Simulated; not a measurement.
# Pd5LuBMg2, PBE: a self-consistent calculation at fixed positions

Program: an electronic-structure code (development build), plane waves with its own PAW datasets. The cell is a stack of two films. It was generated, and needn't be a real material.

## Input

Lengths are in Å, energies in eV and positions fractional. Keys for the starting density, mixing and convergence are left out.

```yaml
crystal:
  lattice:
    - [5.97102, -0.215993, -0.345461]
    - [-0.142598, 3.92079, 0.142336]
    - [-0.407886, 0.254555, 6.471882]
  atoms:
    - { symbol: Pd, position: [0.456787, 0.962331, 0.109995] }
    - { symbol: Pd, position: [0.203893, 0.465776, 0.29716] }
    - { symbol: Pd, position: [0.956626, 0.978009, 0.094664] }
    - { symbol: Lu, position: [0.706875, 0.473399, 0.309398] }
    - { symbol: B, position: [0.204799, 0.96753, 0.306101] }
    - { symbol: Mg, position: [0.152183, 0.535587, 0.628938] }
    - { symbol: Mg, position: [0.65956, 0.04226, 0.791161] }
    - { symbol: Pd, position: [0.532417, 0.534372, 0.632141] }
    - { symbol: Pd, position: [0.035068, 0.033253, 0.782978] }
kpoints:
  mp_grid: { grid: [3, 5, 3], shift: [0.5, 0.5, 0.5] }
magnetization:
  spin_polarized: false
scf:
  occupations: { method: methfessel_paxton, width: 0.0142 }
  lower_state_search: "off"
hamiltonian:
  pseudopotentials: { kind: paw }
  xc: pbe
basis:
  ecutwfc: 420
```

## Result

- Free energy: -53596.6976 eV per cell, -5955.1886 eV per atom (its zero depends on the PAW datasets)
- Energy extrapolated to zero smearing: -53596.6975 eV per cell
- Valence electrons: 138
- k-points at the start of the run: 23
- Spin: not polarised

Electrons near each atom are the smooth valence density's integral over a sphere (radii in Å: Pd 1.40, Lu 1.40, B 1.15, Mg 1.40). The spheres may overlap, only waves up to 11 Å⁻¹ are summed, and the values aren't ionic charges.

| Atom | Electrons |
|---|---|
| Pd 1 | 17.49 |
| Pd 2 | 17.91 |
| Pd 3 | 18.03 |
| Lu 4 | 23.03 |
| B 5 | 3.42 |
| Mg 6 | 9.87 |
| Mg 7 | 9.83 |
| Pd 8 | 17.58 |
| Pd 9 | 17.83 |

Long-wave Fourier components of the smooth valence density, as its integral over the cell times exp(-iG·r), in electrons:

| h k l | d, Å | Re | Im |
|---|---|---|---|
| 0 0 1 | 6.426 | 0.58 | -15.1 |
| 1 0 0 | 5.928 | -0.45 | 3.76 |
| 1 0 -1 | 4.635 | 7.79 | -2.62 |
| 1 0 1 | 4.124 | 11.3 | 5.77 |
| 0 1 0 | 3.906 | -3.98 | -0.95 |
| 0 1 1 | 3.445 | 46.9 | 18.6 |
| 1 -1 0 | 3.364 | 15.3 | 4.23 |
| 0 1 -1 | 3.240 | 47.0 | -15.2 |
| 0 0 2 | 3.213 | -36.7 | -14.5 |
| 1 1 0 | 3.167 | 20.0 | -4.06 |
| 1 -1 -1 | 3.148 | 10.5 | -9.63 |
| 1 0 -2 | 2.974 | 5.68 | -13.8 |
| 2 0 0 | 2.964 | 10.2 | -26.4 |
| 1 1 -1 | 2.848 | 6.02 | -10.2 |

This state isn't known to be the ground state.
